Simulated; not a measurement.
# Se4In2Au, r2SCAN with spin-orbit coupling: a self-consistent calculation at fixed positions

Program: an electronic-structure code (development build), plane waves with its own PAW datasets. The cell is a known structure type with other elements put in, then strained and with its atoms displaced. It was generated, and needn't be a real material.

## Input

Lengths are in Å, energies in eV and positions fractional. Keys for the starting density, mixing and convergence are left out.

```yaml
crystal:
  lattice:
    - [-0.093986, 5.389309, -0.054658]
    - [5.790578, -0.093986, -0.017584]
    - [2.865877, 2.70231, -5.910868]
  atoms:
    - { symbol: Se, position: [0.350758, 0.418704, 0.707736] }
    - { symbol: Se, position: [0.634182, 0.113265, 0.259805] }
    - { symbol: Se, position: [0.909513, 0.901475, 0.748748] }
    - { symbol: Se, position: [0.167679, 0.651613, 0.273398] }
    - { symbol: In, position: [0.822225, 0.303399, 0.443942] }
    - { symbol: Au, position: [0.038236, 0.026135, 0.010393] }
    - { symbol: In, position: [0.503176, 0.489975, 0.997224] }
kpoints:
  mp_grid: { grid: [4, 4, 3], shift: [0.5, 0.5, 0.0] }
magnetization:
  noncollinear: true
  spin_orbit: true
scf:
  occupations: { method: fermi_dirac, width: 0.0641 }
hamiltonian:
  pseudopotentials: { kind: paw_fr }
  xc: r2scan
basis:
  ecutwfc: 500
```

## Result

- Free energy: -46244.0047 eV per cell, -6606.2864 eV per atom (its zero depends on the PAW datasets)
- Energy extrapolated to zero smearing: -46243.9730 eV per cell
- Valence electrons: 109
- k-points at the start of the run: 24
- Spin: spinor wavefunctions, with every site's spin moment under 0.01 μB

Electrons near each atom are the smooth valence density's integral over a sphere (radii in Å: Se 1.40, In 1.40, Au 1.40). The spheres may overlap, only waves up to 11 Å⁻¹ are summed, and the values aren't ionic charges.

| Atom | Electrons |
|---|---|
| Se 1 | 15.07 |
| Se 2 | 15.19 |
| Se 3 | 15.04 |
| Se 4 | 15.27 |
| In 5 | 11.68 |
| Au 6 | 18.04 |
| In 7 | 11.47 |

Long-wave Fourier components of the smooth valence density, as its integral over the cell times exp(-iG·r), in electrons:

| h k l | d, Å | Re | Im |
|---|---|---|---|
| 0 0 1 | 5.874 | 10.3 | -4.89 |
| 0 1 1 | 5.205 | 9.19 | 3.67 |
| 0 1 0 | 5.179 | 3.61 | -9.51 |
| 1 0 1 | 4.933 | 7.01 | -4.76 |
| 1 0 0 | 4.860 | 10.5 | 0.28 |
| 1 -1 0 | 4.011 | 13.2 | 6.77 |
| 1 1 1 | 3.878 | 12.2 | -6.62 |
| 1 -1 1 | 3.328 | 26.9 | 42.8 |
| 1 -1 -1 | 3.297 | 28.8 | -50.5 |
| 1 1 2 | 3.264 | 18.4 | -47.8 |
| 0 1 2 | 3.253 | -0.51 | -11.1 |
| 0 1 -1 | 3.233 | 12.0 | 7.30 |
| 1 1 0 | 3.209 | 35.2 | 33.3 |
| 1 0 2 | 3.197 | -2.72 | 9.72 |

This state isn't known to be the ground state.
